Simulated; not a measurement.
# H4Mo6, r2SCAN +U: a self-consistent calculation at fixed positions

Program: an electronic-structure code (development build), plane waves with its own PAW datasets. The cell is a known structure type with other elements put in, then strained and with its atoms displaced. It was generated, and needn't be a real material.

## Input

Lengths are in Å, energies in eV and positions fractional. Keys for the starting density, mixing and convergence are left out.

```yaml
crystal:
  lattice:
    - [1.080051, 4.207695, 3.96315]
    - [1.052567, -4.254888, 4.020267]
    - [4.501796, 0.04111, -3.894599]
  atoms:
    - { symbol: H, position: [0.425492, 0.040209, 0.131326] }
    - { symbol: H, position: [0.958677, 0.569154, 0.373262] }
    - { symbol: H, position: [0.567536, 0.96039, 0.866644] }
    - { symbol: H, position: [0.045132, 0.437461, 0.623571] }
    - { symbol: Mo, position: [0.499148, 0.500111, 0.493874] }
    - { symbol: Mo, position: [0.497229, 0.509851, 0.002872] }
    - { symbol: Mo, position: [0.733824, 0.957468, 0.505156] }
    - { symbol: Mo, position: [0.049176, 0.266203, 0.994086] }
    - { symbol: Mo, position: [0.259605, 0.039088, 0.501975] }
    - { symbol: Mo, position: [0.957715, 0.744266, 0.008388] }
kpoints:
  mp_grid: { grid: [3, 3, 4], shift: [0.0, 0.0, 0.0] }
magnetization:
  spin_polarized: false
scf:
  occupations: { method: fermi_dirac }
  lower_state_search: "off"
hamiltonian:
  pseudopotentials: { kind: paw }
  xc: r2scan
  hubbard:
    projectors: all-electron-ortho-atomic
    sites: [{ species: Mo, l: d, u_eff: 2.54 }]
basis:
  ecutwfc: 500
```

## Result

- Free energy: -29832.5666 eV per cell, -2983.2567 eV per atom (its zero depends on the PAW datasets)
- Energy extrapolated to zero smearing: -29832.4648 eV per cell
- Valence electrons: 88
- k-points at the start of the run: 19
- Spin: not polarised

Electrons near each atom are the smooth valence density's integral over a sphere (radii in Å: H 0.66, Mo 1.40). The spheres may overlap, only waves up to 11 Å⁻¹ are summed, and the values aren't ionic charges.

| Atom | Electrons |
|---|---|
| H 1 | 0.47 |
| H 2 | 0.47 |
| H 3 | 0.48 |
| H 4 | 0.47 |
| Mo 5 | 12.09 |
| Mo 6 | 12.11 |
| Mo 7 | 12.14 |
| Mo 8 | 12.13 |
| Mo 9 | 12.13 |
| Mo 10 | 12.12 |

Eigenvalues of the Hubbard occupation matrices (for one spin):

- Mo 5 4d: 0.14 0.24 0.63 0.67 0.82
- Mo 6 4d: 0.15 0.25 0.61 0.68 0.82
- Mo 7 4d: 0.26 0.37 0.43 0.72 0.77
- Mo 8 4d: 0.26 0.36 0.44 0.73 0.76
- Mo 9 4d: 0.24 0.38 0.43 0.73 0.77
- Mo 10 4d: 0.25 0.38 0.43 0.73 0.77

Long-wave Fourier components of the smooth valence density, as its integral over the cell times exp(-iG·r), in electrons:

| h k l | d, Å | Re | Im |
|---|---|---|---|
| 0 1 0 | 5.601 | -2.23 | 1.04 |
| 1 0 0 | 5.568 | -2.72 | -0.83 |
| 0 0 1 | 5.354 | -0.06 | -0.32 |
| 0 1 -1 | 4.747 | -21.2 | -0.63 |
| 1 0 -1 | 4.682 | 20.2 | -0.91 |
| 1 -1 0 | 4.231 | 25.6 | 0.90 |
| 1 1 -1 | 3.972 | -0.86 | 0.76 |
| 1 1 0 | 3.716 | 3.04 | -0.18 |
| 1 0 1 | 3.358 | 15.7 | -0.14 |
| 0 1 1 | 3.349 | -14.9 | 1.18 |
| 1 -1 1 | 3.336 | -1.50 | 0.14 |
| 1 -1 -1 | 3.304 | 2.93 | 1.07 |
| 0 2 -1 | 2.916 | -26.0 | -0.22 |
| 2 0 -1 | 2.876 | 24.6 | 1.11 |

This state isn't known to be the ground state.
